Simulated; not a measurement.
# Ni4In2, a composed functional: a self-consistent calculation at fixed positions

Program: an electronic-structure code (development build), plane waves with its own PAW datasets. The cell matches entry 1538616 of the Crystallography Open Database, at 0.972 times its volume per atom.

## Input

Lengths are in Å, energies in eV and positions fractional. Keys for the starting density, mixing and convergence are left out.

```yaml
crystal:
  lattice:
    - [4.22422413, 0.0, 0.0]
    - [-2.11211206, 3.65828704, 0.0]
    - [0.0, 0.0, 5.11363873]
  atoms:
    - { symbol: Ni, position: [0.3333, 0.6667, 0.75] }
    - { symbol: Ni, position: [0.6666, 0.3333, 0.25] }
    - { symbol: Ni, position: [0.0, 0.0, 0.0] }
    - { symbol: Ni, position: [0.0, 0.0, 0.5] }
    - { symbol: In, position: [0.3333, 0.6667, 0.25] }
    - { symbol: In, position: [0.6666, 0.3333, 0.75] }
kpoints:
  mp_grid: { grid: [5, 5, 4], shift: [0.0, 0.0, 0.5] }
magnetization:
  spin_polarized: false
scf:
  occupations: { method: fermi_dirac, width: 0.0424 }
  lower_state_search: "off"
hamiltonian:
  pseudopotentials: { kind: paw }
  xc: { exchange: { rpbe: 0.33, b88: 0.67 }, correlation: pbesol }
basis:
  ecutwfc: 420
```

## Result

- Free energy: -34653.3754 eV per cell, -5775.5626 eV per atom (its zero depends on the PAW datasets)
- Energy extrapolated to zero smearing: -34653.3643 eV per cell
- Valence electrons: 98
- k-points at the start of the run: 18
- Spin: not polarised

Electrons near each atom are the smooth valence density's integral over a sphere (radii in Å: Ni 1.38, In 1.40). The spheres may overlap, only waves up to 11 Å⁻¹ are summed, and the values aren't ionic charges.

| Atom | Electrons |
|---|---|
| Ni 1 | 17.91 |
| Ni 2 | 17.91 |
| Ni 3 | 17.69 |
| Ni 4 | 17.69 |
| In 5 | 11.92 |
| In 6 | 11.92 |

Long-wave Fourier components of the smooth valence density, as its integral over the cell times exp(-iG·r), in electrons:

| h k l | d, Å | Re | Im |
|---|---|---|---|
| 0 1 0 | 3.658 | 6.01 | 0.00 |
| 1 -1 0 | 3.658 | 6.00 | -0.01 |
| 1 0 0 | 3.658 | 6.00 | -0.01 |
| 0 1 1 | 2.975 | -10.6 | 0.00 |
| 0 1 -1 | 2.975 | 10.6 | 0.00 |
| 1 0 1 | 2.975 | 10.6 | 0.00 |
| 1 0 -1 | 2.975 | -10.6 | 0.00 |
| 1 -1 1 | 2.975 | -10.6 | 0.00 |
| 1 -1 -1 | 2.975 | 10.6 | 0.00 |
| 0 0 2 | 2.557 | -13.0 | 0.00 |
| 1 -2 0 | 2.112 | 54.0 | 0.01 |
| 1 1 0 | 2.112 | 54.0 | 0.01 |
| 2 -1 0 | 2.112 | 54.0 | 0.02 |
| 0 1 2 | 2.096 | 37.7 | 0.00 |

This state isn't known to be the ground state.
